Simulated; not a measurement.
# La4Si2Zn10, PBE: a self-consistent calculation at fixed positions

Program: an electronic-structure code (development build), plane waves with its own PAW datasets. The cell is a known structure type with other elements put in, at an estimated volume. It was generated, and needn't be a real material.

## Input

Lengths are in Å, energies in eV and positions fractional. Keys for the starting density, mixing and convergence are left out.

```yaml
crystal:
  lattice:
    - [4.462741, 0.0, 0.0]
    - [2.23137, -8.248135, 0.0]
    - [0.0, 0.0, -8.986324]
  atoms:
    - { symbol: La, position: [0.7941, 0.4118, 0.75] }
    - { symbol: La, position: [0.2059, 0.5882, 0.25] }
    - { symbol: La, position: [0.0, 0.0, 0.0] }
    - { symbol: La, position: [0.0, 0.0, 0.5] }
    - { symbol: Si, position: [0.44414, 0.11172, 0.75] }
    - { symbol: Si, position: [0.55586, 0.88828, 0.25] }
    - { symbol: Zn, position: [0.18537, 0.62926, 0.89151] }
    - { symbol: Zn, position: [0.81463, 0.37074, 0.39151] }
    - { symbol: Zn, position: [0.81463, 0.37074, 0.10849] }
    - { symbol: Zn, position: [0.18537, 0.62926, 0.60849] }
    - { symbol: Zn, position: [0.34295, 0.3141, 0.98612] }
    - { symbol: Zn, position: [0.65705, 0.6859, 0.48612] }
    - { symbol: Zn, position: [0.65705, 0.6859, 0.01388] }
    - { symbol: Zn, position: [0.34295, 0.3141, 0.51388] }
    - { symbol: Zn, position: [0.60411, 0.79178, 0.75] }
    - { symbol: Zn, position: [0.39589, 0.20822, 0.25] }
kpoints:
  mp_grid: { grid: [4, 3, 2], shift: [0.5, 0.5, 0.0] }
magnetization:
  spin_polarized: false
scf:
  occupations: { method: fermi_dirac }
  lower_state_search: "off"
hamiltonian:
  pseudopotentials: { kind: paw }
  xc: pbe
basis:
  ecutwfc: 420
```

## Result

- Free energy: -59469.2535 eV per cell, -3716.8283 eV per atom (its zero depends on the PAW datasets)
- Energy extrapolated to zero smearing: -59469.1192 eV per cell
- Valence electrons: 172
- k-points at the start of the run: 12
- Spin: not polarised

Electrons near each atom are the smooth valence density's integral over a sphere (radii in Å: La 1.40, Si 1.40, Zn 1.40). The spheres may overlap, only waves up to 11 Å⁻¹ are summed, and the values aren't ionic charges.

| Atom | Electrons |
|---|---|
| La 1 | 8.32 |
| La 2 | 8.32 |
| La 3 | 8.14 |
| La 4 | 8.14 |
| Si 5 | 3.16 |
| Si 6 | 3.16 |
| Zn 7 | 11.42 |
| Zn 8 | 11.42 |
| Zn 9 | 11.42 |
| Zn 10 | 11.42 |
| Zn 11 | 11.41 |
| Zn 12 | 11.41 |
| Zn 13 | 11.41 |
| Zn 14 | 11.41 |
| Zn 15 | 11.27 |
| Zn 16 | 11.27 |

Long-wave Fourier components of the smooth valence density, as its integral over the cell times exp(-iG·r), in electrons:

| h k l | d, Å | Re | Im |
|---|---|---|---|
| 0 1 0 | 8.248 | -35.1 | 0.00 |
| 0 1 1 | 6.077 | -24.6 | 0.00 |
| 0 1 -1 | 6.077 | 24.6 | 0.00 |
| 0 0 2 | 4.493 | 23.0 | 0.00 |
| 1 1 0 | 4.308 | -9.76 | 0.00 |
| 1 0 0 | 4.308 | -9.76 | 0.00 |
| 0 2 0 | 4.124 | -27.6 | 0.00 |
| 0 1 2 | 3.946 | -6.66 | 0.00 |
| 0 1 -2 | 3.946 | -6.66 | 0.00 |
| 1 0 1 | 3.885 | 3.54 | 0.00 |
| 1 0 -1 | 3.885 | -3.54 | 0.00 |
| 1 1 1 | 3.885 | -3.54 | 0.00 |
| 1 1 -1 | 3.885 | 3.54 | 0.00 |
| 0 2 1 | 3.748 | 5.71 | 0.00 |

This state isn't known to be the ground state.
